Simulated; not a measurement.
# Pt5La, a composed functional: a self-consistent calculation at fixed positions

Program: an electronic-structure code (development build), plane waves with its own PAW datasets. The cell matches entry 1523073 of the Crystallography Open Database, at 0.989 times its volume per atom.

## Input

Lengths are in Å, energies in eV and positions fractional. Keys for the starting density, mixing and convergence are left out.

```yaml
crystal:
  lattice:
    - [5.372475, 0.0, 0.0]
    - [-2.686237, 4.652704, 0.0]
    - [0.0, 0.0, 4.3713]
  atoms:
    - { symbol: Pt, position: [0.3333, 0.6667, 0.0] }
    - { symbol: Pt, position: [0.6666, 0.3333, 0.0] }
    - { symbol: Pt, position: [0.5, 0.0, 0.5] }
    - { symbol: Pt, position: [0.5, 0.5, 0.5] }
    - { symbol: Pt, position: [0.0, 0.5, 0.5] }
    - { symbol: La, position: [0.0, 0.0, 0.0] }
kpoints:
  mp_grid: { grid: [2, 2, 3], shift: [0, 0, 0] }
magnetization:
  spin_polarized: false
scf:
  occupations: { method: gaussian, width: 0.2961 }
hamiltonian:
  pseudopotentials: { kind: paw }
  xc:
    exchange: hjs_pbesol
    correlation: pbesol
    exx: { coeff: 0.203, omega: 0.259 }
basis:
  ecutwfc: 420
```

## Result

The hybrid ran on the mesh above. Its free energy and density were then corrected to a 4×4×4 mesh, by adding the change that a PBEsol run showed between the two meshes.

- Free energy: -68262.0058 eV per cell, -11377.0010 eV per atom (its zero depends on the PAW datasets)
- Valence electrons: 101
- k-points at the start of the run: 6
- Spin: not polarised

Electrons near each atom are the smooth valence density's integral over a sphere (radii in Å: Pt 1.40, La 1.40). The spheres may overlap, only waves up to 11 Å⁻¹ are summed, and the values aren't ionic charges.

| Atom | Electrons |
|---|---|
| Pt 1 | 17.19 |
| Pt 2 | 17.19 |
| Pt 3 | 17.20 |
| Pt 4 | 17.19 |
| Pt 5 | 17.19 |
| La 6 | 8.13 |

Long-wave Fourier components of the smooth valence density, as its integral over the cell times exp(-iG·r), in electrons:

| h k l | d, Å | Re | Im |
|---|---|---|---|
| 0 1 0 | 4.653 | -22.0 | 0.00 |
| 1 -1 0 | 4.653 | -22.1 | 0.00 |
| 1 0 0 | 4.653 | -22.1 | 0.00 |
| 0 0 1 | 4.371 | -7.44 | 0.00 |
| 0 1 1 | 3.186 | 4.33 | 0.00 |
| 0 1 -1 | 3.186 | 4.33 | 0.00 |
| 1 -1 1 | 3.186 | 4.32 | 0.00 |
| 1 -1 -1 | 3.186 | 4.32 | 0.00 |
| 1 0 1 | 3.186 | 4.32 | 0.00 |
| 1 0 -1 | 3.186 | 4.32 | 0.00 |
| 1 -2 0 | 2.686 | 12.7 | 0.01 |
| 1 1 0 | 2.686 | 12.7 | 0.01 |
| 2 -1 0 | 2.686 | 12.7 | 0.01 |
| 0 2 0 | 2.326 | 18.3 | 0.00 |

This state isn't known to be the ground state.
